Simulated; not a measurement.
# Sn4In2Ta10, r2SCAN: a self-consistent calculation at fixed positions

Program: an electronic-structure code (development build), plane waves with its own PAW datasets. The cell is a known structure type with other elements put in, at an estimated volume. It was generated, and needn't be a real material.

## Input

Lengths are in Å, energies in eV and positions fractional. Keys for the starting density, mixing and convergence are left out.

```yaml
crystal:
  lattice:
    - [0.0, 0.0, 5.323878]
    - [5.443169, -5.443169, 2.661939]
    - [5.443169, 5.443169, -2.661939]
  atoms:
    - { symbol: Sn, position: [0.668, 0.5, 0.836] }
    - { symbol: Sn, position: [0.168, 0.164, 0.5] }
    - { symbol: Sn, position: [0.332, 0.5, 0.164] }
    - { symbol: Sn, position: [0.832, 0.836, 0.5] }
    - { symbol: In, position: [0.25, 0.0, 0.0] }
    - { symbol: In, position: [0.75, 0.0, 0.0] }
    - { symbol: Ta, position: [0.75, 0.5, 0.5] }
    - { symbol: Ta, position: [0.25, 0.5, 0.5] }
    - { symbol: Ta, position: [0.2204, 0.852, 0.2928] }
    - { symbol: Ta, position: [0.0724, 0.7072, 0.852] }
    - { symbol: Ta, position: [0.7796, 0.148, 0.7072] }
    - { symbol: Ta, position: [0.9276, 0.2928, 0.148] }
    - { symbol: Ta, position: [0.2796, 0.2928, 0.852] }
    - { symbol: Ta, position: [0.4276, 0.852, 0.7072] }
    - { symbol: Ta, position: [0.7204, 0.7072, 0.148] }
    - { symbol: Ta, position: [0.5724, 0.148, 0.2928] }
kpoints:
  mp_grid: { grid: [4, 3, 3], shift: [0.5, 0.5, 0.5] }
magnetization:
  spin_polarized: false
scf:
  occupations: { method: fermi_dirac }
  lower_state_search: "off"
hamiltonian:
  pseudopotentials: { kind: paw }
  xc: r2scan
basis:
  ecutwfc: 500
```

## Result

- Free energy: -134820.2093 eV per cell, -8426.2631 eV per atom (its zero depends on the PAW datasets)
- Energy extrapolated to zero smearing: -134820.0588 eV per cell
- Valence electrons: 212
- k-points at the start of the run: 12
- Spin: not polarised

Electrons near each atom are the smooth valence density's integral over a sphere (radii in Å: Sn 1.40, In 1.40, Ta 1.40). The spheres may overlap, only waves up to 11 Å⁻¹ are summed, and the values aren't ionic charges.

| Atom | Electrons |
|---|---|
| Sn 1 | 12.54 |
| Sn 2 | 12.54 |
| Sn 3 | 12.54 |
| Sn 4 | 12.54 |
| In 5 | 12.08 |
| In 6 | 12.08 |
| Ta 7 | 11.19 |
| Ta 8 | 11.19 |
| Ta 9 | 11.03 |
| Ta 10 | 11.03 |
| Ta 11 | 11.03 |
| Ta 12 | 11.03 |
| Ta 13 | 11.03 |
| Ta 14 | 11.03 |
| Ta 15 | 11.03 |
| Ta 16 | 11.03 |

Long-wave Fourier components of the smooth valence density, as its integral over the cell times exp(-iG·r), in electrons:

| h k l | d, Å | Re | Im |
|---|---|---|---|
| 0 0 1 | 7.698 | 3.46 | 0.00 |
| 0 1 0 | 7.698 | 3.46 | 0.00 |
| 0 1 1 | 5.443 | 5.37 | 0.00 |
| 0 1 -1 | 5.443 | 5.37 | 0.00 |
| 0 0 2 | 3.849 | 7.02 | 0.00 |
| 0 2 0 | 3.849 | 7.02 | 0.00 |
| 1 0 1 | 3.593 | -8.54 | 0.00 |
| 1 1 1 | 3.593 | 8.54 | 0.00 |
| 1 -1 0 | 3.593 | 8.54 | 0.00 |
| 1 -1 -1 | 3.593 | -8.54 | 0.00 |
| 1 0 -2 | 3.593 | 8.53 | 0.00 |
| 1 1 -2 | 3.593 | -8.54 | 0.00 |
| 1 2 0 | 3.593 | -8.53 | 0.00 |
| 1 2 -1 | 3.593 | 8.54 | 0.00 |

This state isn't known to be the ground state.
